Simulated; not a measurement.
# Cu6Nb2Se8N3O6CdCs, r2SCAN: a self-consistent calculation at fixed positions

Program: an electronic-structure code (development build), plane waves with its own PAW datasets. The cell is a stack of two films. It was generated, and needn't be a real material.

## Input

Lengths are in Å, energies in eV and positions fractional. Keys for the starting density, mixing and convergence are left out.

```yaml
crystal:
  lattice:
    - [5.61768, -0.00151, -0.062232]
    - [-0.011324, 5.548559, -0.052198]
    - [-0.19449, -0.163472, 17.160661]
  atoms:
    - { symbol: Cu, position: [0.121702, 0.900654, 0.130703], spin: 1.0 }
    - { symbol: Cu, position: [0.110995, 0.908703, 0.482466], spin: 1.0 }
    - { symbol: Cu, position: [0.613248, 0.407783, 0.127591], spin: 1.0 }
    - { symbol: Cu, position: [0.606674, 0.420879, 0.474848], spin: 1.0 }
    - { symbol: Cu, position: [0.616121, 0.919269, 0.298559], spin: 1.0 }
    - { symbol: Cu, position: [0.605138, 0.907508, 0.63949], spin: 1.0 }
    - { symbol: Nb, position: [0.629419, 0.905427, 0.126653], spin: 1.0 }
    - { symbol: Nb, position: [0.613623, 0.903239, 0.473836], spin: 1.0 }
    - { symbol: Se, position: [0.845174, 0.154187, 0.21418] }
    - { symbol: Se, position: [0.841476, 0.156353, 0.556688] }
    - { symbol: Se, position: [0.863511, 0.689908, 0.04444] }
    - { symbol: Se, position: [0.854487, 0.659193, 0.389867] }
    - { symbol: Se, position: [0.386054, 0.673668, 0.216152] }
    - { symbol: Se, position: [0.360027, 0.669326, 0.552068] }
    - { symbol: Se, position: [0.369497, 0.152698, 0.043199] }
    - { symbol: Se, position: [0.38408, 0.147466, 0.387632] }
    - { symbol: "N", position: [0.431903, 0.494975, 0.852091] }
    - { symbol: "N", position: [0.857151, 0.452718, 0.733487] }
    - { symbol: "N", position: [0.463503, 0.887113, 0.719512] }
    - { symbol: O, position: [0.247607, 0.41132, 0.888719] }
    - { symbol: O, position: [0.002624, 0.2736, 0.710477] }
    - { symbol: O, position: [0.398939, 0.030133, 0.964178] }
    - { symbol: Cd, position: [0.425846, 0.427768, 0.71882] }
    - { symbol: O, position: [0.642609, 0.478772, 0.877802] }
    - { symbol: O, position: [0.940449, 0.673831, 0.732722] }
    - { symbol: O, position: [0.458507, 0.969609, 0.786076] }
    - { symbol: Cs, position: [0.939082, 0.956514, 0.873052] }
kpoints:
  mp_grid: { grid: [3, 3, 1], shift: [0.0, 0.0, 0.0] }
magnetization:
  spin_polarized: true
scf:
  occupations: { method: cold, width: 0.0387 }
hamiltonian:
  pseudopotentials: { kind: paw }
  xc: r2scan
basis:
  ecutwfc: 500
```

## Result

- Free energy: -111253.0618 eV per cell, -4120.4838 eV per atom (its zero depends on the PAW datasets)
- Energy extrapolated to zero smearing: -111253.0624 eV per cell
- Valence electrons: 348
- k-points at the start of the run: 5
- Spin: collinear

Electrons near each atom are the smooth valence density's integral over a sphere (radii in Å: Cu 1.40, Nb 1.40, Se 1.40, N 1.02, O 0.95, Cd 1.40, Cs 1.40). The spheres may overlap, only waves up to 11 Å⁻¹ are summed, and the values aren't ionic charges. The spin moments are the program's own, from other spheres that don't overlap.

| Atom | Electrons | Spin moment, μB |
|---|---|---|
| Cu 1 | 18.69 | 0.01 |
| Cu 2 | 18.71 | 0.01 |
| Cu 3 | 18.65 | 0.01 |
| Cu 4 | 18.77 | 0.00 |
| Cu 5 | 18.73 | 0.00 |
| Cu 6 | 19.44 | 0.12 |
| Nb 7 | 11.76 | 0.00 |
| Nb 8 | 11.75 | 0.02 |
| Se 9 | 15.29 | 0.00 |
| Se 10 | 15.31 | 0.01 |
| Se 11 | 15.28 | 0.00 |
| Se 12 | 15.19 | 0.00 |
| Se 13 | 15.23 | 0.00 |
| Se 14 | 15.38 | 0.01 |
| Se 15 | 16.56 | 0.00 |
| Se 16 | 15.21 | 0.00 |
| N 17 | 5.81 | 0.01 |
| N 18 | 5.50 | 0.01 |
| N 19 | 5.74 | 0.37 |
| O 20 | 5.80 | 0.01 |
| O 21 | 5.75 | 0.00 |
| O 22 | 5.96 | 0.02 |
| Cd 23 | 18.50 | 0.01 |
| O 24 | 5.91 | 0.01 |
| O 25 | 5.81 | 0.01 |
| O 26 | 5.95 | 0.38 |
| Cs 27 | 6.69 | 0.00 |

Long-wave Fourier components of the smooth valence density, as its integral over the cell times exp(-iG·r), in electrons:

| h k l | d, Å | Re | Im |
|---|---|---|---|
| 0 0 1 | 17.155 | -31.7 | -30.1 |
| 0 0 2 | 8.578 | 15.6 | -45.3 |
| 0 0 3 | 5.718 | -40.6 | -45.6 |
| 1 0 0 | 5.617 | -66.7 | 32.3 |
| 0 1 0 | 5.548 | 34.6 | 26.7 |
| 1 0 -1 | 5.374 | -5.60 | -14.8 |
| 0 1 -1 | 5.308 | -25.1 | 19.3 |
| 1 0 1 | 5.303 | 29.8 | -16.5 |
| 0 1 1 | 5.250 | 4.12 | -42.0 |
| 1 0 -2 | 4.748 | 4.69 | -11.6 |
| 0 1 -2 | 4.699 | 3.13 | 13.8 |
| 1 0 2 | 4.651 | 21.8 | 0.89 |
| 0 1 2 | 4.619 | 19.3 | -9.32 |
| 0 0 4 | 4.289 | 6.42 | 18.8 |

This state isn't known to be the ground state.
